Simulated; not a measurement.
# PIn, r2SCAN: a self-consistent calculation at fixed positions

Program: an electronic-structure code (development build), plane waves with its own PAW datasets. The cell is a known structure type with other elements put in, at an estimated volume. It was generated, and needn't be a real material.

## Input

Lengths are in Å, energies in eV and positions fractional. Keys for the starting density, mixing and convergence are left out.

```yaml
crystal:
  lattice:
    - [0.0, 2.960665, 2.960665]
    - [2.960665, 0.0, 2.960665]
    - [2.960665, 2.960665, 0.0]
  atoms:
    - { symbol: P, position: [0.25, 0.25, 0.25] }
    - { symbol: In, position: [0.0, 0.0, 0.0] }
kpoints:
  mp_grid: { grid: [5, 5, 5], shift: [0.0, 0.0, 0.0] }
magnetization:
  spin_polarized: false
scf:
  occupations: { method: gaussian, width: 0.1951 }
  lower_state_search: "off"
hamiltonian:
  pseudopotentials: { kind: paw }
  xc: r2scan
basis:
  ecutwfc: 500
```

## Result

- Free energy: -6371.7081 eV per cell, -3185.8540 eV per atom (its zero depends on the PAW datasets)
- Energy extrapolated to zero smearing: -6371.7081 eV per cell
- Valence electrons: 18
- k-points at the start of the run: 10
- Spin: not polarised

Electrons near each atom are the smooth valence density's integral over a sphere (radii in Å: P 1.39, In 1.40). The spheres may overlap, only waves up to 11 Å⁻¹ are summed, and the values aren't ionic charges.

| Atom | Electrons |
|---|---|
| P 1 | 4.57 |
| In 2 | 11.52 |

Long-wave Fourier components of the smooth valence density, as its integral over the cell times exp(-iG·r), in electrons:

| h k l | d, Å | Re | Im |
|---|---|---|---|
| 0 0 1 | 3.419 | 8.36 | -2.35 |
| 0 1 0 | 3.419 | 8.36 | -2.35 |
| 1 0 0 | 3.419 | 8.36 | -2.35 |
| 1 1 1 | 3.419 | 8.36 | 2.35 |
| 0 1 1 | 2.961 | 5.73 | 0.00 |
| 1 0 1 | 2.961 | 5.73 | 0.00 |
| 1 1 0 | 2.961 | 5.73 | 0.00 |
| 0 1 -1 | 2.094 | 5.50 | 0.00 |
| 1 0 -1 | 2.094 | 5.50 | 0.00 |
| 1 1 2 | 2.094 | 5.50 | 0.00 |
| 1 2 1 | 2.094 | 5.50 | 0.00 |
| 1 -1 0 | 2.094 | 5.50 | 0.00 |
| 2 1 1 | 2.094 | 5.50 | 0.00 |
| 0 1 2 | 1.785 | 3.96 | -0.03 |

This state isn't known to be the ground state.
